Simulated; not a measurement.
# LuNa, HSE06 with spin-orbit coupling: a self-consistent calculation at fixed positions

Program: an electronic-structure code (development build), plane waves with its own PAW datasets. The cell is a known structure type with other elements put in, at an estimated volume. It was generated, and needn't be a real material.

## Input

Lengths are in Å, energies in eV and positions fractional. Keys for the starting density, mixing and convergence are left out.

```yaml
crystal:
  lattice:
    - [0.0, 2.695489, 2.695489]
    - [2.695489, 0.0, 2.695489]
    - [2.695489, 2.695489, 0.0]
  atoms:
    - { symbol: Lu, position: [0.0, 0.0, 0.0] }
    - { symbol: Na, position: [0.5, 0.5, 0.5] }
kpoints:
  mp_grid: { grid: [4, 4, 4], shift: [0, 0, 0] }
magnetization:
  noncollinear: true
  spin_orbit: true
scf:
  occupations: { method: fermi_dirac }
hamiltonian:
  pseudopotentials: { kind: paw_fr }
  xc: hse06
basis:
  ecutwfc: 420
```

## Result

The hybrid ran on the mesh above. Its free energy and density were then corrected to a 6×6×6 mesh, by adding the change that a PBE run showed between the two meshes.

- Free energy: -16217.0372 eV per cell, -8108.5186 eV per atom (its zero depends on the PAW datasets)
- Valence electrons: 34
- k-points at the start of the run: 8
- Spin: spinor wavefunctions, with every site's spin moment under 0.01 μB

Electrons near each atom are the smooth valence density's integral over a sphere (radii in Å: Lu 1.40, Na 1.40). The spheres may overlap, only waves up to 11 Å⁻¹ are summed, and the values aren't ionic charges.

| Atom | Electrons |
|---|---|
| Lu 1 | 22.92 |
| Na 2 | 8.87 |

Long-wave Fourier components of the smooth valence density, as its integral over the cell times exp(-iG·r), in electrons:

| h k l | d, Å | Re | Im |
|---|---|---|---|
| 0 0 1 | 3.112 | 10.8 | 0.00 |
| 0 1 0 | 3.112 | 10.8 | 0.00 |
| 1 0 0 | 3.112 | 10.8 | 0.00 |
| 1 1 1 | 3.112 | 10.8 | 0.00 |
| 0 1 1 | 2.696 | 22.1 | 0.00 |
| 1 0 1 | 2.696 | 22.1 | 0.00 |
| 1 1 0 | 2.696 | 22.1 | 0.00 |
| 1 2 1 | 1.906 | 17.2 | 0.00 |
| 2 1 1 | 1.906 | 17.2 | 0.00 |
| 0 1 -1 | 1.906 | 17.2 | 0.00 |
| 1 0 -1 | 1.906 | 17.2 | 0.00 |
| 1 1 2 | 1.906 | 17.2 | 0.00 |
| 1 -1 0 | 1.906 | 17.2 | 0.00 |
| 0 1 2 | 1.625 | 5.35 | 0.00 |

This state isn't known to be the ground state.
